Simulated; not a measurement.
# P4Cu2Zr2, a composed functional +U: a self-consistent calculation at fixed positions

Program: an electronic-structure code (development build), plane waves with its own PAW datasets. The cell is a known structure type with other elements put in, then strained and with its atoms displaced. It was generated, and needn't be a real material.

## Input

Lengths are in Å, energies in eV and positions fractional. Keys for the starting density, mixing and convergence are left out.

```yaml
crystal:
  lattice:
    - [2.622944, 2.538978, -0.046942]
    - [2.674711, -2.590192, -0.09118]
    - [0.253103, -0.080199, -9.388997]
  atoms:
    - { symbol: P, position: [0.237643, 0.260693, 0.969481] }
    - { symbol: P, position: [0.758124, 0.685322, 0.032881] }
    - { symbol: Cu, position: [0.260126, 0.207442, 0.503606] }
    - { symbol: Cu, position: [0.764762, 0.713028, 0.491984] }
    - { symbol: Zr, position: [0.243449, 0.675056, 0.778665] }
    - { symbol: Zr, position: [0.835046, 0.147448, 0.24647] }
    - { symbol: P, position: [0.33196, 0.833309, 0.309752] }
    - { symbol: P, position: [0.713943, 0.240707, 0.679538] }
kpoints:
  mp_grid: { grid: [5, 5, 2], shift: [0.5, 0.5, 0.5] }
magnetization:
  spin_polarized: false
scf:
  occupations: { method: fermi_dirac, width: 0.0477 }
  lower_state_search: "off"
hamiltonian:
  pseudopotentials: { kind: paw }
  xc: { exchange: r2scan, correlation: pbe }
  hubbard:
    projectors: all-electron-ortho-atomic
    sites: [{ species: Cu, l: d, u_eff: 5.7 }]
basis:
  ecutwfc: 500
```

## Result

- Free energy: -24688.5854 eV per cell, -3086.0732 eV per atom (its zero depends on the PAW datasets)
- Energy extrapolated to zero smearing: -24688.5760 eV per cell
- Valence electrons: 82
- k-points at the start of the run: 25
- Spin: not polarised

Electrons near each atom are the smooth valence density's integral over a sphere (radii in Å: P 1.39, Cu 1.40, Zr 1.40). The spheres may overlap, only waves up to 11 Å⁻¹ are summed, and the values aren't ionic charges.

| Atom | Electrons |
|---|---|
| P 1 | 4.74 |
| P 2 | 4.53 |
| Cu 3 | 18.85 |
| Cu 4 | 18.82 |
| Zr 5 | 10.19 |
| Zr 6 | 10.47 |
| P 7 | 5.26 |
| P 8 | 4.79 |

Eigenvalues of the Hubbard occupation matrices (for one spin):

- Cu 3 3d: 0.97 0.98 0.99 0.99 0.99
- Cu 4 3d: 0.97 0.98 0.99 0.99 0.99

Long-wave Fourier components of the smooth valence density, as its integral over the cell times exp(-iG·r), in electrons:

| h k l | d, Å | Re | Im |
|---|---|---|---|
| 0 0 1 | 9.378 | -29.3 | -0.88 |
| 0 0 2 | 4.689 | 18.4 | 3.23 |
| 0 1 0 | 3.718 | 2.02 | 0.20 |
| 1 0 0 | 3.648 | 2.93 | -0.80 |
| 0 1 1 | 3.516 | -8.12 | -7.15 |
| 1 0 1 | 3.428 | 11.3 | -4.01 |
| 0 1 -1 | 3.400 | 2.88 | 8.69 |
| 1 0 -1 | 3.372 | -9.88 | 1.41 |
| 0 0 3 | 3.126 | -26.4 | 0.03 |
| 0 1 2 | 2.985 | -7.39 | -1.06 |
| 1 0 2 | 2.914 | 2.09 | 0.24 |
| 0 1 -2 | 2.846 | 3.13 | 0.61 |
| 1 0 -2 | 2.845 | -5.11 | 0.44 |
| 1 1 0 | 2.646 | -18.4 | -2.86 |

This state isn't known to be the ground state.
